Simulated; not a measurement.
# MgZn4P3, r2SCAN: a self-consistent calculation at fixed positions

Program: an electronic-structure code (development build), plane waves with its own PAW datasets. The cell is a known structure type with other elements put in, at an estimated volume. It was generated, and needn't be a real material.

## Input

Lengths are in Å, energies in eV and positions fractional. Keys for the starting density, mixing and convergence are left out.

```yaml
crystal:
  lattice:
    - [3.76583, 0.0, 0.0]
    - [0.0, 3.76583, 0.0]
    - [0.0, 0.0, 9.341054]
  atoms:
    - { symbol: Mg, position: [0.0, 0.0, 0.5] }
    - { symbol: Zn, position: [0.0, 0.5, 0.15773] }
    - { symbol: Zn, position: [0.5, 0.0, 0.15773] }
    - { symbol: Zn, position: [0.0, 0.5, 0.84227] }
    - { symbol: Zn, position: [0.5, 0.0, 0.84227] }
    - { symbol: P, position: [0.5, 0.5, 0.28642] }
    - { symbol: P, position: [0.5, 0.5, 0.71358] }
    - { symbol: P, position: [0.0, 0.0, 0.0] }
kpoints:
  mp_grid: { grid: [5, 5, 2], shift: [0.0, 0.0, 0.5] }
magnetization:
  spin_polarized: false
scf:
  occupations: { method: fermi_dirac }
  lower_state_search: "off"
hamiltonian:
  pseudopotentials: { kind: paw }
  xc: r2scan
basis:
  ecutwfc: 500
```

## Result

- Free energy: -17505.7075 eV per cell, -2188.2134 eV per atom (its zero depends on the PAW datasets)
- Energy extrapolated to zero smearing: -17505.6697 eV per cell
- Valence electrons: 73
- k-points at the start of the run: 6
- Spin: not polarised

Electrons near each atom are the smooth valence density's integral over a sphere (radii in Å: Mg 1.40, Zn 1.40, P 1.39). The spheres may overlap, only waves up to 11 Å⁻¹ are summed, and the values aren't ionic charges.

| Atom | Electrons |
|---|---|
| Mg 1 | 8.60 |
| Zn 2 | 11.94 |
| Zn 3 | 11.94 |
| Zn 4 | 11.94 |
| Zn 5 | 11.94 |
| P 6 | 4.94 |
| P 7 | 4.94 |
| P 8 | 5.08 |

Long-wave Fourier components of the smooth valence density, as its integral over the cell times exp(-iG·r), in electrons:

| h k l | d, Å | Re | Im |
|---|---|---|---|
| 0 0 1 | 9.341 | 18.1 | 0.00 |
| 0 0 2 | 4.670 | -10.7 | 0.00 |
| 0 1 0 | 3.766 | 4.86 | 0.00 |
| 1 0 0 | 3.766 | 4.86 | 0.00 |
| 0 1 1 | 3.493 | -3.90 | 0.00 |
| 0 1 -1 | 3.493 | -3.90 | 0.00 |
| 1 0 1 | 3.493 | -3.90 | 0.00 |
| 1 0 -1 | 3.493 | -3.90 | 0.00 |
| 0 0 3 | 3.114 | -36.6 | 0.00 |
| 0 1 2 | 2.932 | 11.8 | 0.00 |
| 0 1 -2 | 2.932 | 11.8 | 0.00 |
| 1 0 2 | 2.932 | 11.8 | 0.00 |
| 1 0 -2 | 2.932 | 11.8 | 0.00 |
| 1 1 0 | 2.663 | -20.8 | 0.00 |

This state isn't known to be the ground state.
